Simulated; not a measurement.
# Ti2Zn2, a composed functional: a self-consistent calculation at fixed positions

Program: an electronic-structure code (development build), plane waves with its own PAW datasets. The cell is a known structure type with other elements put in, at an estimated volume. It was generated, and needn't be a real material.

## Input

Lengths are in Å, energies in eV and positions fractional. Keys for the starting density, mixing and convergence are left out.

```yaml
crystal:
  lattice:
    - [2.627266, 0.0, 0.0]
    - [0.0, 2.627266, 0.0]
    - [0.0, 0.0, 8.100737]
  atoms:
    - { symbol: Ti, position: [0.0, 0.5, 0.608] }
    - { symbol: Ti, position: [0.5, 0.0, 0.392] }
    - { symbol: Zn, position: [0.0, 0.5, 0.13] }
    - { symbol: Zn, position: [0.5, 0.0, 0.87] }
kpoints:
  mp_grid: { grid: [7, 7, 3], shift: [0.5, 0.5, 0.5] }
magnetization:
  spin_polarized: false
scf:
  occupations: { method: fermi_dirac }
  lower_state_search: "off"
hamiltonian:
  pseudopotentials: { kind: paw }
  xc:
    exchange: { pbe: { weight: 1.0, kappa: 0.974, mu: 0.1879 } }
    correlation: pbe
basis:
  ecutwfc: 420
```

## Result

- Free energy: -11595.6042 eV per cell, -2898.9010 eV per atom (its zero depends on the PAW datasets)
- Energy extrapolated to zero smearing: -11595.5758 eV per cell
- Valence electrons: 48
- k-points at the start of the run: 20
- Spin: not polarised

Electrons near each atom are the smooth valence density's integral over a sphere (radii in Å: Ti 1.40, Zn 1.40). The spheres may overlap, only waves up to 11 Å⁻¹ are summed, and the values aren't ionic charges.

| Atom | Electrons |
|---|---|
| Ti 1 | 11.44 |
| Ti 2 | 11.44 |
| Zn 3 | 11.48 |
| Zn 4 | 11.48 |

Long-wave Fourier components of the smooth valence density, as the integral over the cell of the density times exp(-iG·r), in electrons:

| h k l | d, Å | Re | Im |
|---|---|---|---|
| 0 0 1 | 8.101 | -1.80 | 0.00 |
| 0 0 2 | 4.050 | 2.68 | 0.00 |
| 0 0 3 | 2.700 | -6.35 | 0.00 |
| 0 1 1 | 2.499 | 0.00 | 3.21 |
| 0 1 -1 | 2.499 | 0.00 | -3.21 |
| 1 0 1 | 2.499 | 0.00 | -3.21 |
| 1 0 -1 | 2.499 | 0.00 | 3.21 |
| 0 1 2 | 2.204 | 0.00 | 24.2 |
| 0 1 -2 | 2.204 | 0.00 | -24.2 |
| 1 0 2 | 2.204 | 0.00 | -24.2 |
| 1 0 -2 | 2.204 | 0.00 | 24.2 |
| 0 0 4 | 2.025 | -21.5 | 0.00 |
| 0 1 3 | 1.883 | 0.00 | -0.32 |
| 0 1 -3 | 1.883 | 0.00 | 0.32 |

This state isn't known to be the ground state.
